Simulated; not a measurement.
# F6FeNb, a composed functional +U: a self-consistent calculation at fixed positions

Program: an electronic-structure code (development build), plane waves with its own PAW datasets. The cell is a slab in vacuum. It was generated, and needn't be a real material.

## Input

Lengths are in Å, energies in eV and positions fractional. Keys for the starting density, mixing and convergence are left out.

```yaml
crystal:
  lattice:
    - [5.505357, 0.0, 0.0]
    - [-2.759814, -4.748136, 0.0]
    - [0.0, 0.0, 20.71559244]
  atoms:
    - { symbol: F, position: [0.565523, 0.066267, 0.58968106] }
    - { symbol: F, position: [0.108299, 0.463512, 0.58867383] }
    - { symbol: F, position: [0.941479, 0.851896, 0.58463197] }
    - { symbol: F, position: [0.868014, 0.520512, 0.47456437] }
    - { symbol: F, position: [0.290983, 0.122824, 0.47144544] }
    - { symbol: F, position: [0.439756, 0.702876, 0.47099082] }
    - { symbol: Fe, position: [0.21142, 0.776993, 0.52744359], spin: 4.0 }
    - { symbol: Nb, position: [0.550672, 0.455251, 0.41031894], spin: -1.0 }
kpoints:
  mp_grid: { grid: [4, 4, 1], shift: [0.5, 0.0, 0.0] }
magnetization:
  spin_polarized: true
scf:
  occupations: { method: cold, width: 0.1581 }
hamiltonian:
  pseudopotentials: { kind: paw }
  xc: { exchange: rpw86, correlation: vwn5 }
  hubbard:
    projectors: all-electron-ortho-atomic
    sites:
      - { species: Fe, l: d, u_eff: 2.52 }
      - { species: Nb, l: d, u_eff: 1.59 }
efield:
  axis: 3
  dipole_correction: true
  amplitude: 0.279
basis:
  ecutwfc: 420
```

## Result

- Free energy: -14113.4276 eV per cell, -1764.1785 eV per atom (its zero depends on the PAW datasets)
- Energy extrapolated to zero smearing: -14113.4298 eV per cell
- Valence electrons: 71
- k-points at the start of the run: 8
- Spin: collinear
- Total spin moment of the cell: about 3.0 μB

Electrons near each atom are the smooth valence density's integral over a sphere (radii in Å: F 0.96, Fe 1.40, Nb 1.40). The spheres may overlap, only waves up to 11 Å⁻¹ are summed, and the values aren't ionic charges. The spin moments are the program's own, from other spheres that don't overlap.

| Atom | Electrons | Spin moment, μB |
|---|---|---|
| F 1 | 6.43 | 0.55 |
| F 2 | 6.51 | 0.46 |
| F 3 | 6.47 | 0.50 |
| F 4 | 6.72 | 0.02 |
| F 5 | 6.71 | 0.01 |
| F 6 | 6.73 | 0.04 |
| Fe 7 | 15.28 | 3.80 |
| Nb 8 | 11.08 | -1.26 |

Long-wave Fourier components of the smooth valence density, as its integral over the cell times exp(-iG·r), in electrons:

| h k l | d, Å | Re | Im |
|---|---|---|---|
| 0 0 1 | 20.716 | -64.7 | 3.43 |
| 0 0 2 | 10.358 | 48.2 | -5.92 |
| 0 0 3 | 6.905 | -27.1 | 6.39 |
| 0 0 4 | 5.179 | 7.92 | -4.13 |
| 1 -1 0 | 4.766 | -10.2 | -13.6 |
| 1 0 0 | 4.760 | -4.11 | -12.9 |
| 0 1 0 | 4.748 | -7.15 | 14.0 |
| 1 -1 1 | 4.645 | 6.82 | 3.94 |
| 1 -1 -1 | 4.645 | 14.0 | 21.5 |
| 1 0 1 | 4.639 | 5.77 | 21.7 |
| 1 0 -1 | 4.639 | 0.69 | 4.58 |
| 0 1 1 | 4.628 | 2.50 | -6.49 |
| 0 1 -1 | 4.628 | 9.67 | -21.5 |
| 1 -1 2 | 4.330 | -5.05 | 4.29 |

This state isn't known to be the ground state.
